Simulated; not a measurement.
# O8Ti2BaP2, BLYP: a self-consistent calculation at fixed positions

Program: an electronic-structure code (development build), plane waves with its own PAW datasets. The cell is a known structure type with other elements put in, at an estimated volume. It was generated, and needn't be a real material.

## Input

Lengths are in Å, energies in eV and positions fractional. Keys for the starting density, mixing and convergence are left out.

```yaml
crystal:
  lattice:
    - [2.45072785, 4.24478301, 0.0]
    - [-2.45072785, 4.24478301, 0.0]
    - [0.0, -2.82985568, 7.92164012]
  atoms:
    - { symbol: O, position: [0.56087, 0.24037, 0.65541] }
    - { symbol: O, position: [0.85417, 0.56087, 0.65541] }
    - { symbol: O, position: [0.24037, 0.85417, 0.65541] }
    - { symbol: O, position: [0.43913, 0.75963, 0.34459] }
    - { symbol: O, position: [0.14583, 0.43913, 0.34459] }
    - { symbol: O, position: [0.75963, 0.14583, 0.34459] }
    - { symbol: Ti, position: [0.16894, 0.16894, 0.50682] }
    - { symbol: Ti, position: [0.83106, 0.83106, 0.49318] }
    - { symbol: Ba, position: [0.0, 0.0, 0.0] }
    - { symbol: P, position: [0.57333, 0.57343, 0.72009] }
    - { symbol: P, position: [0.42667, 0.42657, 0.27991] }
    - { symbol: O, position: [0.63793, 0.63803, 0.91389] }
    - { symbol: O, position: [0.36207, 0.36197, 0.08611] }
kpoints:
  mp_grid: { grid: [4, 4, 3], shift: [0.5, 0.5, 0.5] }
magnetization:
  spin_polarized: false
scf:
  occupations: { method: fermi_dirac }
  lower_state_search: "off"
hamiltonian:
  pseudopotentials: { kind: paw }
  xc: blyp
basis:
  ecutwfc: 420
```

## Result

- Free energy: -17067.3065 eV per cell, -1312.8697 eV per atom (its zero depends on the PAW datasets)
- Energy extrapolated to zero smearing: -17067.2158 eV per cell
- Valence electrons: 92
- k-points at the start of the run: 24
- Spin: not polarised

Electrons near each atom are the smooth valence density's integral over a sphere (radii in Å: O 0.95, Ti 1.40, Ba 1.40, P 1.39). The spheres may overlap, only waves up to 11 Å⁻¹ are summed, and the values aren't ionic charges.

| Atom | Electrons |
|---|---|
| O 1 | 5.91 |
| O 2 | 5.91 |
| O 3 | 5.91 |
| O 4 | 5.91 |
| O 5 | 5.91 |
| O 6 | 5.91 |
| Ti 7 | 11.44 |
| Ti 8 | 11.44 |
| Ba 9 | 7.29 |
| P 10 | 9.06 |
| P 11 | 9.06 |
| O 12 | 5.88 |
| O 13 | 5.88 |

Long-wave Fourier components of the smooth valence density, as its integral over the cell times exp(-iG·r), in electrons:

| h k l | d, Å | Re | Im |
|---|---|---|---|
| 0 0 1 | 7.922 | -24.7 | 0.00 |
| 0 1 -1 | 3.997 | 0.08 | 0.00 |
| 1 0 -1 | 3.997 | 0.07 | 0.00 |
| 1 1 0 | 3.997 | 0.07 | 0.00 |
| 0 0 2 | 3.961 | 11.6 | 0.00 |
| 0 1 1 | 3.454 | -13.4 | 0.00 |
| 1 0 1 | 3.454 | -13.4 | 0.00 |
| 1 1 -2 | 3.454 | -13.4 | 0.00 |
| 0 1 -2 | 3.166 | 17.6 | 0.00 |
| 1 0 -2 | 3.166 | 17.6 | 0.00 |
| 1 1 1 | 3.166 | 17.6 | 0.00 |
| 0 1 2 | 2.651 | 4.33 | 0.00 |
| 1 0 2 | 2.651 | 4.33 | 0.00 |
| 1 1 -3 | 2.651 | 4.33 | 0.00 |

This state isn't known to be the ground state.
